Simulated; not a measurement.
# EuCo2Al9, PBE: a self-consistent calculation at fixed positions

Program: an electronic-structure code (development build), plane waves with its own PAW datasets. The cell is strained, with displaced atoms. It was generated, and needn't be a real material.

## Input

Lengths are in Å, energies in eV and positions fractional. Keys for the starting density, mixing and convergence are left out.

```yaml
crystal:
  lattice:
    - [7.652237, -0.01047, 0.067939]
    - [-3.835186, 6.625116, -0.041118]
    - [0.033671, -0.004091, 3.798524]
  atoms:
    - { symbol: Eu, position: [0.008434, 0.99152, 0.983266] }
    - { symbol: Co, position: [0.348049, 0.673421, 0.996113] }
    - { symbol: Co, position: [0.675152, 0.349326, 0.984561] }
    - { symbol: Al, position: [0.50576, 0.014099, 0.992509] }
    - { symbol: Al, position: [0.507948, 0.507899, 0.958246] }
    - { symbol: Al, position: [0.008368, 0.503454, 0.975742] }
    - { symbol: Al, position: [0.215038, 0.415839, 0.491954] }
    - { symbol: Al, position: [0.792163, 0.212812, 0.493716] }
    - { symbol: Al, position: [0.569706, 0.779325, 0.486468] }
    - { symbol: Al, position: [0.804473, 0.577705, 0.497911] }
    - { symbol: Al, position: [0.211716, 0.783398, 0.482701] }
    - { symbol: Al, position: [0.407824, 0.213934, 0.505627] }
kpoints:
  mp_grid: { grid: [3, 3, 5], shift: [0.0, 0.0, 0.0] }
magnetization:
  spin_polarized: false
scf:
  occupations: { method: fermi_dirac }
  lower_state_search: "off"
hamiltonian:
  pseudopotentials: { kind: paw }
  xc: pbe
basis:
  ecutwfc: 420
```

## Result

- Free energy: -23853.7750 eV per cell, -1987.8146 eV per atom (its zero depends on the PAW datasets)
- Energy extrapolated to zero smearing: -23853.3248 eV per cell
- Valence electrons: 78
- k-points at the start of the run: 23
- Spin: not polarised

Electrons near each atom are the smooth valence density's integral over a sphere (radii in Å: Eu 1.40, Co 1.39, Al 1.40). The spheres may overlap, only waves up to 11 Å⁻¹ are summed, and the values aren't ionic charges.

| Atom | Electrons |
|---|---|
| Eu 1 | 14.74 |
| Co 2 | 17.50 |
| Co 3 | 17.48 |
| Al 4 | 2.55 |
| Al 5 | 2.79 |
| Al 6 | 2.65 |
| Al 7 | 2.35 |
| Al 8 | 2.29 |
| Al 9 | 2.37 |
| Al 10 | 2.39 |
| Al 11 | 2.35 |
| Al 12 | 2.30 |

Long-wave Fourier components of the smooth valence density, as its integral over the cell times exp(-iG·r), in electrons:

| h k l | d, Å | Re | Im |
|---|---|---|---|
| 1 -1 0 | 6.632 | -3.73 | -1.52 |
| 0 1 0 | 6.620 | -6.18 | 1.92 |
| 1 0 0 | 6.617 | -5.45 | 0.14 |
| 1 -2 0 | 3.827 | 37.8 | 0.18 |
| 2 -1 0 | 3.826 | 37.5 | -4.28 |
| 1 1 0 | 3.818 | 37.6 | -4.04 |
| 0 0 1 | 3.798 | 36.1 | 3.18 |
| 1 -1 1 | 3.320 | -1.06 | -0.59 |
| 2 -2 0 | 3.316 | -4.71 | -2.08 |
| 1 0 1 | 3.314 | -4.57 | 0.75 |
| 0 2 0 | 3.310 | -1.13 | 2.52 |
| 2 0 0 | 3.308 | -1.41 | 0.80 |
| 0 1 -1 | 3.297 | -4.55 | 1.71 |
| 0 1 1 | 3.291 | -2.88 | 1.50 |

This state isn't known to be the ground state.
